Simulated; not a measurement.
# NaVO2, a composed functional: a self-consistent calculation at fixed positions

Program: an electronic-structure code (development build), plane waves with its own PAW datasets. The cell is a known structure type with other elements put in, at an estimated volume. It was generated, and needn't be a real material.

## Input

Lengths are in Å, energies in eV and positions fractional. Keys for the starting density, mixing and convergence are left out.

```yaml
crystal:
  lattice:
    - [1.444656, 2.502217, 0.0]
    - [-1.444656, 2.502217, 0.0]
    - [0.0, -1.668145, 5.332665]
  atoms:
    - { symbol: Na, position: [0.0, 0.0, 0.0] }
    - { symbol: V, position: [0.5, 0.5, 0.5], spin: 2.0 }
    - { symbol: O, position: [0.228, 0.228, 0.684] }
    - { symbol: O, position: [0.772, 0.772, 0.316] }
kpoints:
  mp_grid: { grid: [4, 4, 2], shift: [0, 0, 0] }
magnetization:
  spin_polarized: true
scf:
  occupations: { method: cold, width: 0.0376 }
hamiltonian:
  pseudopotentials: { kind: paw }
  xc: { preset: r2scan0, exx: 0.161 }
basis:
  ecutwfc: 500
```

## Result

The hybrid ran on the mesh above. Its free energy and density were then corrected to a 7×7×4 mesh, by adding the change that an r2SCAN run showed between the two meshes.

- Free energy: -5545.2492 eV per cell, -1386.3123 eV per atom (its zero depends on the PAW datasets)
- Valence electrons: 34
- k-points at the start of the run: 14
- Spin: collinear
- Total spin moment of the cell: about 2.0 μB

Electrons near each atom are the smooth valence density's integral over a sphere (radii in Å: Na 1.40, V 1.40, O 0.95). The spheres may overlap, only waves up to 11 Å⁻¹ are summed, and the values aren't ionic charges. The spin moments are the program's own, from other spheres that don't overlap.

| Atom | Electrons | Spin moment, μB |
|---|---|---|
| Na 1 | 8.55 | 0.00 |
| V 2 | 13.57 | 1.49 |
| O 3 | 5.91 | 0.04 |
| O 4 | 5.91 | 0.04 |

Long-wave Fourier components of the smooth valence density, as its integral over the cell times exp(-iG·r), in electrons:

| h k l | d, Å | Re | Im |
|---|---|---|---|
| 0 0 1 | 5.333 | -7.53 | 0.00 |
| 0 0 2 | 2.666 | 8.22 | 0.00 |
| 0 1 0 | 2.472 | 0.12 | 0.00 |
| 1 0 0 | 2.472 | 0.12 | 0.00 |
| 1 1 -1 | 2.472 | 0.12 | 0.00 |
| 0 1 -1 | 2.388 | 5.55 | 0.00 |
| 1 0 -1 | 2.388 | 5.55 | 0.00 |
| 1 1 0 | 2.388 | 5.55 | 0.00 |
| 0 1 1 | 2.121 | 17.4 | 0.00 |
| 1 0 1 | 2.121 | 17.4 | 0.00 |
| 1 1 -2 | 2.121 | 17.4 | 0.00 |
| 0 1 -2 | 1.971 | 3.39 | 0.00 |
| 1 0 -2 | 1.971 | 3.39 | 0.00 |
| 1 1 1 | 1.971 | 3.39 | 0.00 |

This state isn't known to be the ground state. A hybrid can settle in a wrong state on a partly filled d or f shell, so these values are doubtful.
